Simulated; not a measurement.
# LaZnAg2, PBE0: a self-consistent calculation at fixed positions

Program: an electronic-structure code (development build), plane waves with its own PAW datasets. The cell is a known structure type with other elements put in, then strained and with its atoms displaced. It was generated, and needn't be a real material.

## Input

Lengths are in Å, energies in eV and positions fractional. Keys for the starting density, mixing and convergence are left out.

```yaml
crystal:
  lattice:
    - [-0.008758, 3.330308, 3.330726]
    - [3.312237, 0.000861, 3.321108]
    - [3.318033, 3.326486, -0.004936]
  atoms:
    - { symbol: La, position: [0.025207, 0.002592, 0.965196] }
    - { symbol: Zn, position: [0.50761, 0.489761, 0.512882] }
    - { symbol: Ag, position: [0.248865, 0.275441, 0.245186] }
    - { symbol: Ag, position: [0.750041, 0.71869, 0.762686] }
kpoints:
  mp_grid: { grid: [3, 3, 3], shift: [0, 0, 0] }
magnetization:
  spin_polarized: false
scf:
  occupations: { method: cold, width: 0.0116 }
hamiltonian:
  pseudopotentials: { kind: paw }
  xc: pbe0
basis:
  ecutwfc: 420
```

## Result

The hybrid ran on the mesh above. Its free energy and density were then corrected to a 5×5×5 mesh, by adding the change that a PBE run showed between the two meshes.

- Free energy: -24758.4311 eV per cell, -6189.6078 eV per atom (its zero depends on the PAW datasets)
- Valence electrons: 61
- k-points at the start of the run: 14
- Spin: not polarised

Electrons near each atom are the smooth valence density's integral over a sphere (radii in Å: La 1.40, Zn 1.40, Ag 1.40). The spheres may overlap, only waves up to 11 Å⁻¹ are summed, and the values aren't ionic charges.

| Atom | Electrons |
|---|---|
| La 1 | 8.43 |
| Zn 2 | 11.26 |
| Ag 3 | 18.32 |
| Ag 4 | 18.32 |

Long-wave Fourier components of the smooth valence density, as its integral over the cell times exp(-iG·r), in electrons:

| h k l | d, Å | Re | Im |
|---|---|---|---|
| 1 0 0 | 3.848 | -3.77 | -0.44 |
| 0 0 1 | 3.842 | -2.31 | 1.96 |
| 1 1 1 | 3.835 | -0.29 | 0.85 |
| 0 1 0 | 3.833 | -9.03 | -0.80 |
| 1 1 0 | 3.328 | -13.2 | -1.25 |
| 1 0 1 | 3.328 | -13.5 | -0.29 |
| 0 1 1 | 3.320 | -13.4 | 0.96 |
| 1 0 -1 | 2.356 | 29.7 | -0.03 |
| 2 1 1 | 2.355 | 29.7 | -1.06 |
| 0 1 -1 | 2.352 | 29.2 | 1.37 |
| 1 -1 0 | 2.351 | 29.5 | -1.43 |
| 1 1 2 | 2.349 | 29.6 | -1.01 |
| 1 2 1 | 2.345 | 28.9 | 0.36 |
| 2 1 0 | 2.010 | -2.21 | -0.19 |

This state isn't known to be the ground state.
